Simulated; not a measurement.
# Ga4N8H4, r2SCAN: a self-consistent calculation at fixed positions

Program: an electronic-structure code (development build), plane waves with its own PAW datasets. The cell is a known structure type with other elements put in, at an estimated volume. It was generated, and needn't be a real material.

## Input

Lengths are in Å, energies in eV and positions fractional. Keys for the starting density, mixing and convergence are left out.

```yaml
crystal:
  lattice:
    - [9.797992, 0.0, 0.0]
    - [0.0, 2.976079, 0.0]
    - [0.0, 0.0, 4.526694]
  atoms:
    - { symbol: Ga, position: [0.3556, 0.25, 0.55083] }
    - { symbol: Ga, position: [0.1444, 0.75, 0.05083] }
    - { symbol: Ga, position: [0.8556, 0.25, 0.94917] }
    - { symbol: Ga, position: [0.6444, 0.75, 0.44917] }
    - { symbol: "N", position: [0.1927, 0.25, 0.3001] }
    - { symbol: "N", position: [0.3073, 0.75, 0.8001] }
    - { symbol: "N", position: [0.6927, 0.25, 0.1999] }
    - { symbol: "N", position: [0.8073, 0.75, 0.6999] }
    - { symbol: "N", position: [0.4437, 0.75, 0.3056] }
    - { symbol: "N", position: [0.0563, 0.25, 0.8056] }
    - { symbol: "N", position: [0.9437, 0.75, 0.1944] }
    - { symbol: "N", position: [0.5563, 0.25, 0.6944] }
    - { symbol: H, position: [0.423767, 0.75, 0.09535] }
    - { symbol: H, position: [0.076233, 0.25, 0.59535] }
    - { symbol: H, position: [0.923767, 0.75, 0.40465] }
    - { symbol: H, position: [0.576233, 0.25, 0.90465] }
kpoints:
  mp_grid: { grid: [2, 6, 4], shift: [0.0, 0.0, 0.0] }
magnetization:
  spin_polarized: false
scf:
  occupations: { method: fermi_dirac }
  lower_state_search: "off"
hamiltonian:
  pseudopotentials: { kind: paw }
  xc: r2scan
basis:
  ecutwfc: 500
```

## Result

- Free energy: -18292.0792 eV per cell, -1143.2549 eV per atom (its zero depends on the PAW datasets)
- Energy extrapolated to zero smearing: -18291.9159 eV per cell
- Valence electrons: 96
- k-points at the start of the run: 24
- Spin: not polarised

Electrons near each atom are the smooth valence density's integral over a sphere (radii in Å: Ga 1.40, N 1.02, H 0.66). The spheres may overlap, only waves up to 11 Å⁻¹ are summed, and the values aren't ionic charges.

| Atom | Electrons |
|---|---|
| Ga 1 | 13.17 |
| Ga 2 | 13.17 |
| Ga 3 | 13.17 |
| Ga 4 | 13.17 |
| N 5 | 4.79 |
| N 6 | 4.79 |
| N 7 | 4.79 |
| N 8 | 4.79 |
| N 9 | 5.06 |
| N 10 | 5.06 |
| N 11 | 5.06 |
| N 12 | 5.06 |
| H 13 | 1.06 |
| H 14 | 1.06 |
| H 15 | 1.06 |
| H 16 | 1.06 |

Long-wave Fourier components of the smooth valence density, as its integral over the cell times exp(-iG·r), in electrons:

| h k l | d, Å | Re | Im |
|---|---|---|---|
| 2 0 0 | 4.899 | -8.66 | 0.00 |
| 1 0 1 | 4.109 | 25.7 | 0.00 |
| 1 0 -1 | 4.109 | 25.7 | 0.00 |
| 2 0 1 | 3.325 | -10.7 | 0.00 |
| 2 0 -1 | 3.325 | 10.7 | 0.00 |
| 3 0 1 | 2.649 | -24.1 | 0.00 |
| 3 0 -1 | 2.649 | -24.1 | 0.00 |
| 2 1 0 | 2.543 | 15.1 | 0.00 |
| 2 -1 0 | 2.543 | -15.1 | 0.00 |
| 0 1 1 | 2.487 | 11.3 | 0.00 |
| 0 1 -1 | 2.487 | -11.3 | 0.00 |
| 4 0 0 | 2.450 | -25.9 | 0.00 |
| 1 1 1 | 2.410 | 26.3 | 0.00 |
| 1 1 -1 | 2.410 | 26.3 | 0.00 |

This state isn't known to be the ground state.
